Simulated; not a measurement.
# O7Fe2P2, r2SCAN: a self-consistent calculation at fixed positions

Program: an electronic-structure code (development build), plane waves with its own PAW datasets. The cell is a known structure type with other elements put in, at an estimated volume. It was generated, and needn't be a real material.

## Input

Lengths are in Å, energies in eV and positions fractional. Keys for the starting density, mixing and convergence are left out.

```yaml
crystal:
  lattice:
    - [3.17023334, 4.04461231, 0.0]
    - [3.17023334, -4.04461231, 0.0]
    - [1.07190072, 0.0, -4.27371951]
  atoms:
    - { symbol: O, position: [0.0, 0.0, 0.0] }
    - { symbol: O, position: [0.388, 0.078, 0.29] }
    - { symbol: O, position: [0.922, 0.612, 0.71] }
    - { symbol: O, position: [0.612, 0.922, 0.71] }
    - { symbol: O, position: [0.078, 0.388, 0.29] }
    - { symbol: Fe, position: [0.306, 0.694, 0.5] }
    - { symbol: Fe, position: [0.694, 0.306, 0.5] }
    - { symbol: P, position: [0.217, 0.217, 0.105] }
    - { symbol: P, position: [0.783, 0.783, 0.895] }
    - { symbol: O, position: [0.405, 0.405, 0.778] }
    - { symbol: O, position: [0.595, 0.595, 0.222] }
kpoints:
  mp_grid: { grid: [4, 4, 4], shift: [0.0, 0.0, 0.0] }
magnetization:
  spin_polarized: false
scf:
  occupations: { method: tetrahedron }
  lower_state_search: "off"
hamiltonian:
  pseudopotentials: { kind: paw }
  xc: r2scan
basis:
  ecutwfc: 500
```

## Result

- Free energy: -14470.0071 eV per cell, -1315.4552 eV per atom (its zero depends on the PAW datasets)
- Valence electrons: 84
- k-points at the start of the run: 24
- Spin: not polarised

Electrons near each atom are the smooth valence density's integral over a sphere (radii in Å: O 0.95, Fe 1.40, P 1.39). The spheres may overlap, only waves up to 11 Å⁻¹ are summed, and the values aren't ionic charges.

| Atom | Electrons |
|---|---|
| O 1 | 6.14 |
| O 2 | 5.98 |
| O 3 | 5.98 |
| O 4 | 5.98 |
| O 5 | 5.98 |
| Fe 6 | 16.03 |
| Fe 7 | 16.03 |
| P 8 | 9.45 |
| P 9 | 9.45 |
| O 10 | 5.90 |
| O 11 | 5.90 |

Long-wave Fourier components of the smooth valence density, as the integral over the cell of the density times exp(-iG·r), in electrons:

| h k l | d, Å | Re | Im |
|---|---|---|---|
| 1 0 0 | 4.896 | -10.6 | 0.00 |
| 0 1 0 | 4.896 | -10.6 | 0.00 |
| 0 0 1 | 4.274 | -20.4 | 0.00 |
| 1 -1 0 | 4.045 | -7.06 | 0.00 |
| 0 1 1 | 3.582 | 4.63 | 0.00 |
| 1 0 1 | 3.582 | 4.63 | 0.00 |
| 1 1 0 | 3.075 | 10.2 | 0.00 |
| 0 1 -1 | 2.949 | 17.4 | 0.00 |
| 1 0 -1 | 2.949 | 17.4 | 0.00 |
| 1 -1 1 | 2.938 | 26.8 | 0.00 |
| 1 -1 -1 | 2.938 | 26.8 | 0.00 |
| 1 1 1 | 2.846 | -27.1 | 0.00 |
| 1 -2 0 | 2.470 | 13.8 | 0.00 |
| 2 -1 0 | 2.470 | 13.8 | 0.00 |

This state isn't known to be the ground state. Spin polarisation was switched off, and a magnetic state may lie much lower.
